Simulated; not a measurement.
# Hf2Ge2Te8, PBE: a self-consistent calculation at fixed positions

Program: an electronic-structure code (development build), plane waves with its own PAW datasets. The cell is strained, with displaced atoms. It was generated, and needn't be a real material.

## Input

Lengths are in Å, energies in eV and positions fractional. Keys for the starting density, mixing and convergence are left out.

```yaml
crystal:
  lattice:
    - [4.006514, 0.04705, 0.036867]
    - [1.908951, -7.894577, 0.032048]
    - [-0.101657, 0.01873, -10.73212]
  atoms:
    - { symbol: Hf, position: [0.709048, 0.700727, 0.762829] }
    - { symbol: Hf, position: [0.355906, 0.317557, 0.281382] }
    - { symbol: Ge, position: [0.29492, 0.535509, 0.452597] }
    - { symbol: Ge, position: [0.772666, 0.426412, 0.975802] }
    - { symbol: Te, position: [0.066827, 0.940026, 0.74838] }
    - { symbol: Te, position: [0.040908, 0.019715, 0.239081] }
    - { symbol: Te, position: [0.085432, 0.799221, 0.972381] }
    - { symbol: Te, position: [0.907285, 0.192905, 0.45825] }
    - { symbol: Te, position: [0.230627, 0.435134, 0.719414] }
    - { symbol: Te, position: [0.683906, 0.573494, 0.198048] }
    - { symbol: Te, position: [0.29165, 0.243907, 0.002521] }
    - { symbol: Te, position: [0.574683, 0.784626, 0.516379] }
kpoints:
  mp_grid: { grid: [5, 3, 2], shift: [0.5, 0.5, 0.5] }
magnetization:
  spin_polarized: false
scf:
  occupations: { method: gaussian, width: 0.0228 }
  lower_state_search: "off"
hamiltonian:
  pseudopotentials: { kind: paw }
  xc: pbe
basis:
  ecutwfc: 420
```

## Result

- Free energy: -95874.4261 eV per cell, -7989.5355 eV per atom (its zero depends on the PAW datasets)
- Energy extrapolated to zero smearing: -95874.4261 eV per cell
- Valence electrons: 208
- k-points at the start of the run: 15
- Spin: not polarised

Electrons near each atom are the smooth valence density's integral over a sphere (radii in Å: Hf 1.40, Ge 1.40, Te 1.40). The spheres may overlap, only waves up to 11 Å⁻¹ are summed, and the values aren't ionic charges.

| Atom | Electrons |
|---|---|
| Hf 1 | 24.08 |
| Hf 2 | 23.98 |
| Ge 3 | 12.80 |
| Ge 4 | 13.12 |
| Te 5 | 14.26 |
| Te 6 | 14.08 |
| Te 7 | 14.13 |
| Te 8 | 14.12 |
| Te 9 | 14.16 |
| Te 10 | 14.18 |
| Te 11 | 14.33 |
| Te 12 | 14.18 |

Long-wave Fourier components of the smooth valence density, as the integral over the cell of the density times exp(-iG·r), in electrons:

| h k l | d, Å | Re | Im |
|---|---|---|---|
| 0 0 1 | 10.731 | 0.79 | -0.92 |
| 0 1 0 | 7.916 | -27.0 | 2.28 |
| 0 1 -1 | 6.382 | 42.3 | -3.58 |
| 0 1 1 | 6.359 | -46.0 | 1.14 |
| 0 0 2 | 5.365 | -20.3 | 15.6 |
| 0 1 -2 | 4.449 | -8.08 | -5.24 |
| 0 1 2 | 4.434 | 10.8 | -9.05 |
| 0 2 0 | 3.958 | -18.7 | 14.8 |
| 1 0 0 | 3.905 | 5.23 | -9.83 |
| 1 1 0 | 3.861 | -2.70 | -5.40 |
| 0 2 -1 | 3.718 | 4.75 | 19.0 |
| 0 2 1 | 3.709 | -8.79 | 5.32 |
| 1 0 -1 | 3.690 | 27.2 | -8.17 |
| 1 1 -1 | 3.655 | -10.2 | 9.53 |

This state isn't known to be the ground state.
